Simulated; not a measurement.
# Cr2Si2Gd2, a composed functional: a self-consistent calculation at fixed positions

Program: an electronic-structure code (development build), plane waves with its own PAW datasets. The cell is a known structure type with other elements put in, then strained and with its atoms displaced. It was generated, and needn't be a real material.

## Input

Lengths are in Å, energies in eV and positions fractional. Keys for the starting density, mixing and convergence are left out.

```yaml
crystal:
  lattice:
    - [0.007719, 4.121312, -0.002771]
    - [4.12773, 0.007719, -0.002517]
    - [2.072326, 2.069583, -7.559313]
  atoms:
    - { symbol: Cr, position: [0.532728, 0.018958, 0.008326] }
    - { symbol: Cr, position: [0.988627, 0.543124, 0.994996] }
    - { symbol: Si, position: [0.095298, 0.114254, 0.754022] }
    - { symbol: Si, position: [0.816928, 0.88994, 0.239268] }
    - { symbol: Gd, position: [0.371303, 0.347657, 0.350157] }
    - { symbol: Gd, position: [0.696139, 0.682701, 0.65653] }
kpoints:
  mp_grid: { grid: [5, 5, 3], shift: [0.0, 0.5, 0.5] }
magnetization:
  spin_polarized: false
scf:
  occupations: { method: methfessel_paxton, width: 0.2598 }
  lower_state_search: "off"
hamiltonian:
  pseudopotentials: { kind: paw }
  xc: { exchange: { slater: 0.77, pbe: 0.23 }, correlation: lyp }
basis:
  ecutwfc: 420
```

## Result

- Free energy: -26046.5704 eV per cell, -4341.0951 eV per atom (its zero depends on the PAW datasets)
- Energy extrapolated to zero smearing: -26046.4131 eV per cell
- Valence electrons: 72
- k-points at the start of the run: 38
- Spin: not polarised

Electrons near each atom are the smooth valence density's integral over a sphere (radii in Å: Cr 1.40, Si 1.40, Gd 1.40). The spheres may overlap, only waves up to 11 Å⁻¹ are summed, and the values aren't ionic charges.

| Atom | Electrons |
|---|---|
| Cr 1 | 13.15 |
| Cr 2 | 13.08 |
| Si 3 | 3.30 |
| Si 4 | 3.38 |
| Gd 5 | 15.89 |
| Gd 6 | 15.86 |

Long-wave Fourier components of the smooth valence density, as its integral over the cell times exp(-iG·r), in electrons:

| h k l | d, Å | Re | Im |
|---|---|---|---|
| 0 0 1 | 7.557 | 7.82 | 0.12 |
| 0 1 1 | 3.983 | -8.18 | 2.09 |
| 0 1 0 | 3.981 | -9.37 | 2.85 |
| 1 0 1 | 3.978 | -6.71 | 7.36 |
| 1 0 0 | 3.975 | -10.6 | 6.65 |
| 0 0 2 | 3.778 | 8.86 | -0.25 |
| 0 1 2 | 3.195 | 19.7 | -3.19 |
| 1 0 2 | 3.192 | 19.9 | -1.63 |
| 0 1 -1 | 3.191 | 20.7 | 0.72 |
| 1 0 -1 | 3.188 | 19.8 | -2.81 |
| 1 1 1 | 2.922 | 3.71 | -0.97 |
| 1 -1 0 | 2.911 | 4.47 | -4.03 |
| 1 1 2 | 2.727 | -28.2 | 9.19 |
| 1 1 0 | 2.724 | -25.6 | 7.30 |

This state isn't known to be the ground state.
